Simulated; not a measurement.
# NaRhRb2F6, r2SCAN +U: a self-consistent calculation at fixed positions

Program: an electronic-structure code (development build), plane waves with its own PAW datasets. The cell is a slab in vacuum. It was generated, and needn't be a real material.

## Input

Lengths are in Å, energies in eV and positions fractional. Keys for the starting density, mixing and convergence are left out.

```yaml
crystal:
  lattice:
    - [6.020302, 0.0, 0.0]
    - [3.042304, -5.229332, 0.0]
    - [0.0, 0.0, 20.71424587]
  atoms:
    - { symbol: Na, position: [0.782089, 0.779552, 0.58965438] }
    - { symbol: Rh, position: [0.115308, 0.169581, 0.47119062], spin: 1.0 }
    - { symbol: Rb, position: [0.509758, 0.443153, 0.5385434] }
    - { symbol: Rb, position: [0.795894, 0.794849, 0.411752] }
    - { symbol: F, position: [0.980353, 0.43433, 0.5219387] }
    - { symbol: F, position: [0.264487, 0.287422, 0.41313161] }
    - { symbol: F, position: [0.277243, 0.795976, 0.42090716] }
    - { symbol: F, position: [0.951028, 0.988993, 0.52258121] }
    - { symbol: F, position: [0.456546, 0.962734, 0.53026574] }
    - { symbol: F, position: [0.81387, 0.257279, 0.41034562] }
kpoints:
  mp_grid: { grid: [4, 4, 1], shift: [0.5, 0.0, 0.0] }
magnetization:
  spin_polarized: true
scf:
  occupations: { method: fermi_dirac }
hamiltonian:
  pseudopotentials: { kind: paw }
  xc: r2scan
  hubbard:
    projectors: all-electron-ortho-atomic
    sites: [{ species: Rh, l: d, u: 3.3, j: 0.86 }]
efield:
  axis: 3
  dipole_correction: true
basis:
  ecutwfc: 500
```

## Result

- Free energy: -19321.2887 eV per cell, -1932.1289 eV per atom (its zero depends on the PAW datasets)
- Energy extrapolated to zero smearing: -19321.2616 eV per cell
- Valence electrons: 86
- k-points at the start of the run: 8
- Spin: collinear
- Total spin moment of the cell: about -0.1 μB

Electrons near each atom are the smooth valence density's integral over a sphere (radii in Å: Na 1.40, Rh 1.40, Rb 1.40, F 0.96). The spheres may overlap, only waves up to 11 Å⁻¹ are summed, and the values aren't ionic charges. The spin moments are the program's own, from other spheres that don't overlap.

| Atom | Electrons | Spin moment, μB |
|---|---|---|
| Na 1 | 8.31 | 0.00 |
| Rh 2 | 16.84 | 0.03 |
| Rb 3 | 7.45 | 0.00 |
| Rb 4 | 7.45 | 0.00 |
| F 5 | 6.89 | 0.00 |
| F 6 | 6.75 | 0.00 |
| F 7 | 6.66 | 0.00 |
| F 8 | 6.72 | 0.00 |
| F 9 | 6.72 | 0.01 |
| F 10 | 6.67 | -0.03 |

Eigenvalues of the Hubbard occupation matrices (spin up; spin down):

- Rh 2 4d: 0.31 0.34 0.98 0.99 0.99; 0.29 0.34 0.96 0.99 0.99

Long-wave Fourier components of the smooth valence density, as its integral over the cell times exp(-iG·r), in electrons:

| h k l | d, Å | Re | Im |
|---|---|---|---|
| 0 0 1 | 20.714 | -78.8 | -8.47 |
| 0 0 2 | 10.357 | 59.7 | 13.6 |
| 0 0 3 | 6.905 | -34.6 | -13.4 |
| 1 1 0 | 5.231 | -8.97 | -13.2 |
| 0 1 0 | 5.229 | 11.1 | -7.92 |
| 1 0 0 | 5.204 | 14.6 | -1.04 |
| 0 0 4 | 5.179 | 10.8 | 7.85 |
| 1 1 1 | 5.072 | 4.11 | 10.6 |
| 1 1 -1 | 5.072 | 11.5 | 16.0 |
| 0 1 1 | 5.070 | -16.6 | 7.07 |
| 0 1 -1 | 5.070 | -4.34 | 9.89 |
| 1 0 1 | 5.047 | -19.7 | -1.34 |
| 1 0 -1 | 5.047 | -8.06 | 5.65 |
| 1 1 2 | 4.670 | 1.95 | -9.00 |

This state isn't known to be the ground state.
